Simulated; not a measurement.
# Pt8Ti, r2SCAN with spin-orbit coupling: a self-consistent calculation at fixed positions

Program: an electronic-structure code (development build), plane waves with its own PAW datasets. The cell is strained, with displaced atoms. It was generated, and needn't be a real material.

## Input

Lengths are in Å, energies in eV and positions fractional. Keys for the starting density, mixing and convergence are left out.

```yaml
crystal:
  lattice:
    - [-0.045545, 0.017392, 3.838533]
    - [3.9019, -4.055343, 1.852147]
    - [4.122218, 4.230116, -1.94929]
  atoms:
    - { symbol: Pt, position: [0.335843, 0.014324, 0.6883] }
    - { symbol: Pt, position: [0.345654, 0.331313, 0.99667] }
    - { symbol: Pt, position: [0.746485, 0.961629, 0.361976] }
    - { symbol: Pt, position: [0.707464, 0.636592, 0.966108] }
    - { symbol: Ti, position: [0.000117, 0.98563, 0.991798] }
    - { symbol: Pt, position: [0.974524, 0.337556, 0.321008] }
    - { symbol: Pt, position: [0.337708, 0.680185, 0.335804] }
    - { symbol: Pt, position: [0.984127, 0.659496, 0.625222] }
    - { symbol: Pt, position: [0.740147, 0.347283, 0.673507] }
kpoints:
  mp_grid: { grid: [5, 3, 3], shift: [0.0, 0.5, 0.0] }
magnetization:
  noncollinear: true
  spin_orbit: true
scf:
  occupations: { method: fermi_dirac }
hamiltonian:
  pseudopotentials: { kind: paw_fr }
  xc: r2scan
basis:
  ecutwfc: 500
```

## Result

- Free energy: -102598.2904 eV per cell, -11399.8100 eV per atom (its zero depends on the PAW datasets)
- Energy extrapolated to zero smearing: -102598.1663 eV per cell
- Valence electrons: 156
- k-points at the start of the run: 23
- Spin: spinor wavefunctions, with every site's spin moment under 0.01 μB

Electrons near each atom are the smooth valence density's integral over a sphere (radii in Å: Pt 1.40, Ti 1.40). The spheres may overlap, only waves up to 11 Å⁻¹ are summed, and the values aren't ionic charges.

| Atom | Electrons |
|---|---|
| Pt 1 | 17.42 |
| Pt 2 | 17.43 |
| Pt 3 | 17.50 |
| Pt 4 | 17.47 |
| Ti 5 | 11.09 |
| Pt 6 | 17.30 |
| Pt 7 | 17.49 |
| Pt 8 | 17.68 |
| Pt 9 | 17.62 |

Long-wave Fourier components of the smooth valence density, as its integral over the cell times exp(-iG·r), in electrons:

| h k l | d, Å | Re | Im |
|---|---|---|---|
| 0 0 1 | 5.893 | -7.82 | 4.10 |
| 0 1 0 | 5.645 | -8.92 | 2.59 |
| 0 1 -1 | 4.148 | -8.83 | -7.11 |
| 0 1 1 | 4.008 | -1.79 | -6.60 |
| 1 0 0 | 3.496 | 8.47 | 8.44 |
| 1 0 -1 | 3.495 | -7.59 | -1.00 |
| 1 1 -1 | 3.470 | -10.5 | 7.38 |
| 1 1 0 | 3.429 | -4.23 | -5.95 |
| 0 0 2 | 2.947 | 0.15 | 7.01 |
| 0 2 0 | 2.823 | 0.01 | 4.35 |
| 1 1 -2 | 2.686 | -4.82 | 10.4 |
| 1 0 1 | 2.679 | -9.15 | -6.29 |
| 1 0 -2 | 2.677 | 2.94 | 5.82 |
| 1 -1 0 | 2.660 | -0.73 | -4.11 |

This state isn't known to be the ground state.
